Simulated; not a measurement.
# H2Cl2Er2, PBE +U: a self-consistent calculation at fixed positions

Program: an electronic-structure code (development build), plane waves with its own PAW datasets. The cell is strained, with displaced atoms. It was generated, and needn't be a real material.

## Input

Lengths are in Å, energies in eV and positions fractional. Keys for the starting density, mixing and convergence are left out.

```yaml
crystal:
  lattice:
    - [1.837745, 3.157845, 0.003873]
    - [-1.823234, 3.149467, -0.016422]
    - [-1.778425, 1.029303, 8.915563]
  atoms:
    - { symbol: H, position: [0.255828, 0.578861, 0.594157] }
    - { symbol: H, position: [0.752798, 0.435967, 0.412957] }
    - { symbol: Cl, position: [0.354023, 0.224069, 0.182069] }
    - { symbol: Cl, position: [0.614367, 0.797423, 0.824296] }
    - { symbol: Er, position: [0.172004, 0.691552, 0.34938] }
    - { symbol: Er, position: [0.815523, 0.255372, 0.638536] }
kpoints:
  mp_grid: { grid: [6, 6, 2], shift: [0.5, 0.0, 0.5] }
magnetization:
  spin_polarized: true
  magnetic_field: 33.75
scf:
  occupations: { method: fermi_dirac }
hamiltonian:
  pseudopotentials: { kind: paw }
  xc: pbe
  hubbard:
    projectors: all-electron-ortho-atomic
    sites: [{ species: Er, l: f, u_eff: 3.1 }]
basis:
  ecutwfc: 420
```

## Result

- Free energy: -26371.0905 eV per cell, -4395.1817 eV per atom (its zero depends on the PAW datasets)
- Energy extrapolated to zero smearing: -26371.0356 eV per cell
- Valence electrons: 60
- k-points at the start of the run: 36
- Spin: collinear
- Total spin moment of the cell: about 5.4 μB

Electrons near each atom are the smooth valence density's integral over a sphere (radii in Å: H 0.66, Cl 1.28, Er 1.40). The spheres may overlap, only waves up to 11 Å⁻¹ are summed, and the values aren't ionic charges. The spin moments are the program's own, from other spheres that don't overlap.

| Atom | Electrons | Spin moment, μB |
|---|---|---|
| H 1 | 0.76 | 0.00 |
| H 2 | 0.76 | 0.00 |
| Cl 3 | 6.39 | 0.00 |
| Cl 4 | 6.31 | 0.00 |
| Er 5 | 20.20 | 2.59 |
| Er 6 | 20.15 | 2.60 |

Long-wave Fourier components of the smooth valence density, as its integral over the cell times exp(-iG·r), in electrons:

| h k l | d, Å | Re | Im |
|---|---|---|---|
| 0 0 1 | 8.927 | -21.5 | -1.02 |
| 0 0 2 | 4.464 | -14.1 | -0.36 |
| 1 0 0 | 3.153 | 7.73 | -0.04 |
| 0 1 1 | 3.134 | 21.0 | 5.88 |
| 1 1 0 | 3.133 | 17.3 | 4.59 |
| 0 1 0 | 3.083 | -5.46 | -1.02 |
| 1 0 -1 | 3.082 | 14.9 | 0.36 |
| 1 1 1 | 3.067 | -1.02 | 0.06 |
| 0 0 3 | 2.976 | 19.6 | 3.38 |
| 1 0 1 | 2.875 | -32.8 | -2.65 |
| 1 1 -1 | 2.857 | -31.9 | -4.80 |
| 0 1 2 | 2.845 | -30.2 | -5.40 |
| 0 1 -1 | 2.736 | -10.2 | -2.63 |
| 1 0 -2 | 2.721 | -19.3 | 1.84 |

This state isn't known to be the ground state. An open f shell has many self-consistent states, and a run often ends in a higher one.
